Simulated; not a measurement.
# KAs4O6Cl, LDA: a self-consistent calculation at fixed positions

Program: an electronic-structure code (development build), plane waves with its own PAW datasets. The cell is a known structure type with other elements put in, then strained and with its atoms displaced. It was generated, and needn't be a real material.

## Input

Lengths are in Å, energies in eV and positions fractional. Keys for the starting density, mixing and convergence are left out.

```yaml
crystal:
  lattice:
    - [5.318987, 0.018438, -0.021886]
    - [-2.643525, 4.52536, -0.031627]
    - [-0.037281, -0.083733, 9.018972]
  atoms:
    - { symbol: K, position: [0.049179, 0.000138, 0.515143] }
    - { symbol: As, position: [0.312285, 0.671297, 0.221553] }
    - { symbol: As, position: [0.683741, 0.364837, 0.235893] }
    - { symbol: As, position: [0.307488, 0.634195, 0.780841] }
    - { symbol: As, position: [0.672893, 0.327494, 0.767554] }
    - { symbol: O, position: [0.486044, 0.01086, 0.313408] }
    - { symbol: O, position: [0.456425, 0.511464, 0.331026] }
    - { symbol: O, position: [0.970718, 0.499976, 0.321642] }
    - { symbol: O, position: [0.972075, 0.518752, 0.683236] }
    - { symbol: O, position: [0.456709, 0.48694, 0.695068] }
    - { symbol: O, position: [0.474236, 0.016566, 0.656091] }
    - { symbol: Cl, position: [0.004634, 0.009504, 0.981291] }
kpoints:
  mp_grid: { grid: [4, 4, 2], shift: [0.5, 0.0, 0.0] }
magnetization:
  spin_polarized: false
scf:
  occupations: { method: fermi_dirac }
  lower_state_search: "off"
hamiltonian:
  pseudopotentials: { kind: paw }
  xc: lda
basis:
  ecutwfc: 420
```

## Result

- Free energy: -24963.5261 eV per cell, -2080.2938 eV per atom (its zero depends on the PAW datasets)
- Energy extrapolated to zero smearing: -24963.5261 eV per cell
- Valence electrons: 112
- k-points at the start of the run: 16
- Spin: not polarised

Electrons near each atom are the smooth valence density's integral over a sphere (radii in Å: K 1.40, As 1.40, O 0.95, Cl 1.28). The spheres may overlap, only waves up to 11 Å⁻¹ are summed, and the values aren't ionic charges.

| Atom | Electrons |
|---|---|
| K 1 | 7.83 |
| As 2 | 15.45 |
| As 3 | 16.02 |
| As 4 | 15.54 |
| As 5 | 15.90 |
| O 6 | 5.84 |
| O 7 | 5.78 |
| O 8 | 6.07 |
| O 9 | 5.97 |
| O 10 | 5.99 |
| O 11 | 5.72 |
| Cl 12 | 6.10 |

Long-wave Fourier components of the smooth valence density, as its integral over the cell times exp(-iG·r), in electrons:

| h k l | d, Å | Re | Im |
|---|---|---|---|
| 0 0 1 | 9.018 | -8.73 | 1.45 |
| 1 0 0 | 4.602 | -18.3 | -5.25 |
| 1 -1 0 | 4.574 | -24.1 | -4.77 |
| 0 1 0 | 4.534 | -26.0 | -0.81 |
| 0 0 2 | 4.509 | -53.3 | 1.04 |
| 1 0 -1 | 4.127 | -0.09 | -0.12 |
| 1 -1 1 | 4.083 | -0.32 | 6.90 |
| 0 1 -1 | 4.081 | -4.96 | 0.87 |
| 1 -1 -1 | 4.075 | 0.66 | 1.96 |
| 1 0 1 | 4.072 | 1.97 | 1.93 |
| 0 1 1 | 4.021 | 1.72 | 1.90 |
| 1 0 -2 | 3.247 | 30.1 | -0.70 |
| 0 1 -2 | 3.227 | 37.6 | 3.81 |
| 1 -1 2 | 3.215 | 31.4 | 2.39 |

This state isn't known to be the ground state.
